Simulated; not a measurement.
# Fe2Rb2S4, r2SCAN: a self-consistent calculation at fixed positions

Program: an electronic-structure code (development build), plane waves with its own PAW datasets. The cell matches entry 1008341 of the Crystallography Open Database, at 1.009 times its volume per atom.

## Input

Lengths are in Å, energies in eV and positions fractional. Keys for the starting density, mixing and convergence are left out.

```yaml
crystal:
  lattice:
    - [3.63309494, 5.89820052, 0.0]
    - [3.63309494, -5.89820052, 0.0]
    - [2.04945669, 0.0, -5.07258282]
  atoms:
    - { symbol: Fe, position: [0.0, 0.0, 0.75] }
    - { symbol: Fe, position: [0.0, 0.0, 0.25] }
    - { symbol: Rb, position: [0.355, 0.645, 0.75] }
    - { symbol: Rb, position: [0.645, 0.355, 0.25] }
    - { symbol: S, position: [0.312, 0.106, 0.9] }
    - { symbol: S, position: [0.894, 0.688, 0.6] }
    - { symbol: S, position: [0.688, 0.894, 0.1] }
    - { symbol: S, position: [0.106, 0.312, 0.4] }
kpoints:
  mp_grid: { grid: [3, 3, 4], shift: [0.5, 0.5, 0.0] }
magnetization:
  spin_polarized: true
scf:
  occupations: { method: fermi_dirac, width: 0.0432 }
hamiltonian:
  pseudopotentials: { kind: paw }
  xc: r2scan
basis:
  ecutwfc: 500
```

## Result

- Free energy: -19159.1970 eV per cell, -2394.8996 eV per atom (its zero depends on the PAW datasets)
- Energy extrapolated to zero smearing: -19159.1970 eV per cell
- Valence electrons: 74
- k-points at the start of the run: 19 (the crystal's symmetry wasn't imposed)
- Spin: collinear
- Total spin moment of the cell: about 0.0 μB

Electrons near each atom are the smooth valence density's integral over a sphere (radii in Å: Fe 1.40, Rb 1.40, S 1.32). The spheres may overlap, only waves up to 11 Å⁻¹ are summed, and the values aren't ionic charges. The spin moments are the program's own, from other spheres that don't overlap.

| Atom | Electrons | Spin moment, μB |
|---|---|---|
| Fe 1 | 15.55 | -3.41 |
| Fe 2 | 15.55 | 3.41 |
| Rb 3 | 7.45 | 0.00 |
| Rb 4 | 7.45 | 0.00 |
| S 5 | 5.34 | 0.01 |
| S 6 | 5.34 | 0.01 |
| S 7 | 5.34 | -0.01 |
| S 8 | 5.34 | -0.01 |

Long-wave Fourier components of the smooth valence density, as its integral over the cell times exp(-iG·r), in electrons:

| h k l | d, Å | Re | Im |
|---|---|---|---|
| 1 -1 0 | 5.898 | 30.6 | 0.00 |
| 1 0 0 | 5.850 | 24.0 | 0.00 |
| 0 1 0 | 5.850 | 24.0 | 0.00 |
| 0 1 1 | 4.654 | -3.09 | 0.00 |
| 1 0 1 | 4.654 | 3.09 | 0.00 |
| 1 -1 1 | 3.846 | -2.07 | 0.00 |
| 1 -1 -1 | 3.846 | 2.07 | 0.00 |
| 2 -1 0 | 3.396 | 31.5 | 0.00 |
| 1 -2 0 | 3.396 | 31.5 | 0.00 |
| 1 1 0 | 3.369 | 22.5 | 0.00 |
| 1 0 -1 | 3.333 | -14.5 | 0.00 |
| 0 1 -1 | 3.333 | 14.5 | 0.00 |
| 1 -2 -1 | 3.106 | 3.10 | 0.00 |
| 2 -1 1 | 3.106 | -3.10 | 0.00 |

This state isn't known to be the ground state.
